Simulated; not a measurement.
# SeFe, r2SCAN0: a self-consistent calculation at fixed positions

Program: an electronic-structure code (development build), plane waves with its own PAW datasets. The cell is a known structure type with other elements put in, then strained and with its atoms displaced. It was generated, and needn't be a real material.

## Input

Lengths are in Å, energies in eV and positions fractional. Keys for the starting density, mixing and convergence are left out.

```yaml
crystal:
  lattice:
    - [-0.047944, 2.510328, 2.522821]
    - [2.572541, -0.049327, 2.524205]
    - [2.569947, 2.509117, -0.046733]
  atoms:
    - { symbol: Se, position: [0.018496, 0.112757, 0.931681] }
    - { symbol: Fe, position: [0.485012, 0.585796, 0.547885] }
kpoints:
  mp_grid: { grid: [4, 4, 4], shift: [0, 0, 0] }
magnetization:
  spin_polarized: false
scf:
  occupations: { method: fermi_dirac }
hamiltonian:
  pseudopotentials: { kind: paw }
  xc: r2scan0
basis:
  ecutwfc: 500
```

## Result

The hybrid ran on the mesh above. Its free energy and density were then corrected to a 6×6×6 mesh, by adding the change that an r2SCAN run showed between the two meshes.

- Free energy: -9960.2344 eV per cell, -4980.1172 eV per atom (its zero depends on the PAW datasets)
- Valence electrons: 32
- k-points at the start of the run: 36
- Spin: not polarised

Electrons near each atom are the smooth valence density's integral over a sphere (radii in Å: Se 1.40, Fe 1.40). The spheres may overlap, only waves up to 11 Å⁻¹ are summed, and the values aren't ionic charges.

| Atom | Electrons |
|---|---|
| Se 1 | 15.34 |
| Fe 2 | 15.53 |

Long-wave Fourier components of the smooth valence density, as the integral over the cell of the density times exp(-iG·r), in electrons:

| h k l | d, Å | Re | Im |
|---|---|---|---|
| 0 1 0 | 2.975 | -1.53 | -1.26 |
| 1 0 0 | 2.971 | -0.53 | -2.37 |
| 0 0 1 | 2.971 | -0.96 | 8.02 |
| 1 1 1 | 2.899 | 1.66 | 3.54 |
| 0 1 1 | 2.595 | 16.4 | -10.5 |
| 1 1 0 | 2.546 | 15.9 | -11.5 |
| 1 0 1 | 2.534 | 19.2 | 0.80 |
| 1 0 -1 | 1.834 | 13.2 | -0.67 |
| 1 -1 0 | 1.831 | 12.1 | 8.55 |
| 0 1 -1 | 1.813 | 10.4 | -8.13 |
| 1 2 1 | 1.801 | 5.28 | -13.5 |
| 1 1 2 | 1.795 | 10.7 | -6.32 |
| 2 1 1 | 1.779 | 12.0 | -7.91 |
| 1 -1 -1 | 1.572 | 1.99 | -4.14 |

This state isn't known to be the ground state. Spin polarisation was switched off, and a magnetic state may lie much lower.
